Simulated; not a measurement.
# O8Ni2Mn4, PBE: a self-consistent calculation at fixed positions

Program: an electronic-structure code (development build), plane waves with its own PAW datasets. The cell is strained, with displaced atoms. It was generated, and needn't be a real material.

## Input

Lengths are in Å, energies in eV and positions fractional. Keys for the starting density, mixing and convergence are left out.

```yaml
crystal:
  lattice:
    - [-0.064899, 4.125713, 4.090598]
    - [4.164731, -0.064942, 4.090641]
    - [4.16614, 4.127164, -0.066351]
  atoms:
    - { symbol: O, position: [0.355543, 0.372974, 0.433532] }
    - { symbol: O, position: [0.3735, 0.957312, 0.825392] }
    - { symbol: O, position: [0.423594, 0.344105, 0.83471] }
    - { symbol: O, position: [0.835968, 0.413306, 0.845717] }
    - { symbol: O, position: [0.804657, 0.384877, 0.382858] }
    - { symbol: O, position: [0.90102, 0.852202, 0.865182] }
    - { symbol: O, position: [0.37231, 0.838645, 0.365125] }
    - { symbol: O, position: [0.849392, 0.853942, 0.413555] }
    - { symbol: Ni, position: [0.002061, 0.985825, 0.963907] }
    - { symbol: Ni, position: [0.199662, 0.270986, 0.25814] }
    - { symbol: Mn, position: [0.659692, 0.644741, 0.575865] }
    - { symbol: Mn, position: [0.112924, 0.603171, 0.607133] }
    - { symbol: Mn, position: [0.615297, 0.657341, 0.170874] }
    - { symbol: Mn, position: [0.58386, 0.181182, 0.598573] }
kpoints:
  mp_grid: { grid: [4, 4, 4], shift: [0.0, 0.0, 0.5] }
magnetization:
  spin_polarized: false
scf:
  occupations: { method: fermi_dirac }
  lower_state_search: "off"
hamiltonian:
  pseudopotentials: { kind: paw }
  xc: pbe
basis:
  ecutwfc: 420
```

## Result

- Free energy: -31804.7322 eV per cell, -2271.7666 eV per atom (its zero depends on the PAW datasets)
- Energy extrapolated to zero smearing: -31804.4275 eV per cell
- Valence electrons: 144
- k-points at the start of the run: 32
- Spin: not polarised

Electrons near each atom are the smooth valence density's integral over a sphere (radii in Å: O 0.95, Ni 1.38, Mn 1.40). The spheres may overlap, only waves up to 11 Å⁻¹ are summed, and the values aren't ionic charges.

| Atom | Electrons |
|---|---|
| O 1 | 5.91 |
| O 2 | 5.68 |
| O 3 | 5.71 |
| O 4 | 5.64 |
| O 5 | 5.91 |
| O 6 | 5.81 |
| O 7 | 5.82 |
| O 8 | 5.80 |
| Ni 9 | 18.77 |
| Ni 10 | 17.57 |
| Mn 11 | 15.89 |
| Mn 12 | 15.67 |
| Mn 13 | 16.17 |
| Mn 14 | 17.23 |

Long-wave Fourier components of the smooth valence density, as its integral over the cell times exp(-iG·r), in electrons:

| h k l | d, Å | Re | Im |
|---|---|---|---|
| 0 0 1 | 4.830 | -16.0 | 3.01 |
| 0 1 0 | 4.827 | -6.71 | 2.33 |
| 1 0 0 | 4.827 | -0.29 | 4.59 |
| 1 1 1 | 4.728 | -7.01 | -0.08 |
| 0 1 1 | 4.197 | 17.9 | 6.64 |
| 1 0 1 | 4.158 | 8.77 | -0.18 |
| 1 1 0 | 4.123 | -7.82 | -0.33 |
| 1 -1 0 | 2.977 | 28.1 | -7.47 |
| 1 0 -1 | 2.965 | 25.8 | -4.70 |
| 0 1 -1 | 2.952 | 26.1 | -4.37 |
| 1 1 2 | 2.932 | 27.0 | 24.7 |
| 1 2 1 | 2.918 | 22.5 | 6.77 |
| 2 1 1 | 2.904 | 25.2 | 10.0 |
| 1 -1 -1 | 2.543 | 3.42 | 21.9 |

This state isn't known to be the ground state.
